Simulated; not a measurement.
# CdTiO3, PBE: a self-consistent calculation at fixed positions

Program: an electronic-structure code (development build), plane waves with its own PAW datasets. The cell matches entry 1010902 of the Crystallography Open Database, at 0.987 times its volume per atom.

## Input

Lengths are in Å, energies in eV and positions fractional. Keys for the starting density, mixing and convergence are left out.

```yaml
crystal:
  lattice:
    - [3.734068, 0.0, 0.0]
    - [0.0, 3.734068, 0.0]
    - [0.0, 0.0, 3.734068]
  atoms:
    - { symbol: Cd, position: [0.0, 0.0, 0.0] }
    - { symbol: Ti, position: [0.5, 0.5, 0.5] }
    - { symbol: O, position: [0.0, 0.0, 0.5] }
    - { symbol: O, position: [0.5, 0.0, 0.0] }
    - { symbol: O, position: [0.0, 0.5, 0.0] }
kpoints:
  mp_grid: { grid: [5, 5, 5], shift: [0.5, 0.5, 0.5] }
magnetization:
  spin_polarized: false
scf:
  occupations: { method: fermi_dirac }
  lower_state_search: "off"
hamiltonian:
  pseudopotentials: { kind: paw }
  xc: pbe
basis:
  ecutwfc: 420
```

## Result

- Free energy: -12448.0607 eV per cell, -2489.6121 eV per atom (its zero depends on the PAW datasets)
- Energy extrapolated to zero smearing: -12447.9346 eV per cell
- Valence electrons: 50
- k-points at the start of the run: 10
- Spin: not polarised

Electrons near each atom are the smooth valence density's integral over a sphere (radii in Å: Cd 1.40, Ti 1.40, O 0.95). The spheres may overlap, only waves up to 11 Å⁻¹ are summed, and the values aren't ionic charges.

| Atom | Electrons |
|---|---|
| Cd 1 | 21.01 |
| Ti 2 | 10.30 |
| O 3 | 5.81 |
| O 4 | 5.81 |
| O 5 | 5.81 |

Long-wave Fourier components of the smooth valence density, as the integral over the cell of the density times exp(-iG·r), in electrons:

| h k l | d, Å | Re | Im |
|---|---|---|---|
| 0 0 1 | 3.734 | 11.8 | 0.00 |
| 0 1 0 | 3.734 | 11.8 | 0.00 |
| 1 0 0 | 3.734 | 11.8 | 0.00 |
| 0 1 1 | 2.640 | 14.6 | 0.00 |
| 0 1 -1 | 2.640 | 14.6 | 0.00 |
| 1 0 1 | 2.640 | 14.6 | 0.00 |
| 1 0 -1 | 2.640 | 14.6 | 0.00 |
| 1 1 0 | 2.640 | 14.6 | 0.00 |
| 1 -1 0 | 2.640 | 14.6 | 0.00 |
| 1 1 1 | 2.156 | -5.23 | 0.00 |
| 1 1 -1 | 2.156 | -5.23 | 0.00 |
| 1 -1 1 | 2.156 | -5.23 | 0.00 |
| 1 -1 -1 | 2.156 | -5.23 | 0.00 |
| 0 0 2 | 1.867 | 21.2 | 0.00 |

This state isn't known to be the ground state.
